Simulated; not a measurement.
# Al2Se4Li, a composed functional: a self-consistent calculation at fixed positions

Program: an electronic-structure code (development build), plane waves with its own PAW datasets. The cell is a known structure type with other elements put in, then strained and with its atoms displaced. It was generated, and needn't be a real material.

## Input

Lengths are in Å, energies in eV and positions fractional. Keys for the starting density, mixing and convergence are left out.

```yaml
crystal:
  lattice:
    - [-0.028701, 5.472385, -0.013127]
    - [5.491795, -0.028701, 0.011123]
    - [2.72033, 2.735081, -5.514763]
  atoms:
    - { symbol: Al, position: [0.759014, 0.23885, 0.497775] }
    - { symbol: Se, position: [0.348971, 0.351572, 0.775834] }
    - { symbol: Se, position: [0.616201, 0.097665, 0.272923] }
    - { symbol: Se, position: [0.851551, 0.906875, 0.751821] }
    - { symbol: Se, position: [0.129081, 0.609395, 0.236579] }
    - { symbol: Li, position: [0.972775, 0.946557, 0.984819] }
    - { symbol: Al, position: [0.529992, 0.461341, 0.998726] }
kpoints:
  mp_grid: { grid: [4, 4, 3], shift: [0.0, 0.0, 0.5] }
magnetization:
  spin_polarized: false
scf:
  occupations: { method: gaussian, width: 0.0135 }
  lower_state_search: "off"
hamiltonian:
  pseudopotentials: { kind: paw }
  xc: { exchange: { rpw86: 0.5, pbe: 0.5 }, correlation: pbe }
basis:
  ecutwfc: 420
```

## Result

- Free energy: -23238.9385 eV per cell, -3319.8484 eV per atom (its zero depends on the PAW datasets)
- Energy extrapolated to zero smearing: -23238.9380 eV per cell
- Valence electrons: 73
- k-points at the start of the run: 26
- Spin: not polarised

Electrons near each atom are the smooth valence density's integral over a sphere (radii in Å: Al 1.40, Se 1.40, Li 1.40). The spheres may overlap, only waves up to 11 Å⁻¹ are summed, and the values aren't ionic charges.

| Atom | Electrons |
|---|---|
| Al 1 | 2.52 |
| Se 2 | 15.06 |
| Se 3 | 15.15 |
| Se 4 | 15.29 |
| Se 5 | 15.09 |
| Li 6 | 3.50 |
| Al 7 | 2.25 |

Long-wave Fourier components of the smooth valence density, as its integral over the cell times exp(-iG·r), in electrons:

| h k l | d, Å | Re | Im |
|---|---|---|---|
| 0 0 1 | 5.514 | 4.01 | 0.22 |
| 0 1 0 | 4.924 | 4.76 | -3.72 |
| 1 0 1 | 4.911 | 0.91 | -3.48 |
| 0 1 1 | 4.908 | 1.02 | 5.12 |
| 1 0 0 | 4.893 | 0.37 | 1.19 |
| 1 -1 0 | 3.897 | 1.41 | 6.87 |
| 1 1 1 | 3.856 | 1.62 | 3.23 |
| 1 -1 1 | 3.192 | 4.30 | 43.9 |
| 1 -1 -1 | 3.173 | 6.96 | -44.9 |
| 1 1 2 | 3.161 | 3.56 | -43.4 |
| 1 1 0 | 3.159 | -3.31 | 45.3 |
| 0 1 -1 | 3.060 | -4.81 | -1.47 |
| 1 0 2 | 3.058 | 0.50 | -3.93 |
| 0 1 2 | 3.049 | 3.67 | 3.99 |

This state isn't known to be the ground state.
